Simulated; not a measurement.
# Sb4Re8, r2SCAN: a self-consistent calculation at fixed positions

Program: an electronic-structure code (development build), plane waves with its own PAW datasets. The cell is a known structure type with other elements put in, at an estimated volume. It was generated, and needn't be a real material.

## Input

Lengths are in Å, energies in eV and positions fractional. Keys for the starting density, mixing and convergence are left out.

```yaml
crystal:
  lattice:
    - [10.653779, 0.0, 0.0]
    - [0.0, 5.878679, 0.0]
    - [0.0, 0.0, 3.118671]
  atoms:
    - { symbol: Sb, position: [0.11, 0.395, 0.25] }
    - { symbol: Sb, position: [0.89, 0.605, 0.75] }
    - { symbol: Sb, position: [0.61, 0.105, 0.75] }
    - { symbol: Sb, position: [0.39, 0.895, 0.25] }
    - { symbol: Re, position: [0.0655, 0.8295, 0.25] }
    - { symbol: Re, position: [0.9345, 0.1705, 0.75] }
    - { symbol: Re, position: [0.5655, 0.6705, 0.75] }
    - { symbol: Re, position: [0.4345, 0.3295, 0.25] }
    - { symbol: Re, position: [0.715, 0.352, 0.25] }
    - { symbol: Re, position: [0.285, 0.648, 0.75] }
    - { symbol: Re, position: [0.215, 0.148, 0.75] }
    - { symbol: Re, position: [0.785, 0.852, 0.25] }
kpoints:
  mp_grid: { grid: [2, 3, 6], shift: [0.5, 0.5, 0.5] }
magnetization:
  spin_polarized: false
scf:
  occupations: { method: fermi_dirac }
  lower_state_search: "off"
hamiltonian:
  pseudopotentials: { kind: paw }
  xc: r2scan
basis:
  ecutwfc: 500
```

## Result

- Free energy: -113033.9001 eV per cell, -9419.4917 eV per atom (its zero depends on the PAW datasets)
- Energy extrapolated to zero smearing: -113033.8032 eV per cell
- Valence electrons: 180
- k-points at the start of the run: 6
- Spin: not polarised

Electrons near each atom are the smooth valence density's integral over a sphere (radii in Å: Sb 1.40, Re 1.40). The spheres may overlap, only waves up to 11 Å⁻¹ are summed, and the values aren't ionic charges.

| Atom | Electrons |
|---|---|
| Sb 1 | 13.87 |
| Sb 2 | 13.87 |
| Sb 3 | 13.87 |
| Sb 4 | 13.87 |
| Re 5 | 13.65 |
| Re 6 | 13.65 |
| Re 7 | 13.65 |
| Re 8 | 13.65 |
| Re 9 | 13.97 |
| Re 10 | 13.97 |
| Re 11 | 13.97 |
| Re 12 | 13.97 |

Long-wave Fourier components of the smooth valence density, as its integral over the cell times exp(-iG·r), in electrons:

| h k l | d, Å | Re | Im |
|---|---|---|---|
| 2 0 0 | 5.327 | -1.80 | 0.00 |
| 1 1 0 | 5.147 | -2.12 | 0.00 |
| 1 -1 0 | 5.147 | -2.12 | 0.00 |
| 2 1 0 | 3.947 | -13.3 | 0.00 |
| 2 -1 0 | 3.947 | 13.3 | 0.00 |
| 3 1 0 | 3.040 | 6.60 | 0.00 |
| 3 -1 0 | 3.040 | 6.60 | 0.00 |
| 1 0 1 | 2.993 | -3.50 | 0.00 |
| 1 0 -1 | 2.993 | 3.50 | 0.00 |
| 0 2 0 | 2.939 | -18.3 | 0.00 |
| 1 2 0 | 2.833 | 2.33 | 0.00 |
| 1 -2 0 | 2.833 | -2.33 | 0.00 |
| 1 1 1 | 2.667 | 13.0 | 0.00 |
| 1 1 -1 | 2.667 | -13.0 | 0.00 |

This state isn't known to be the ground state.
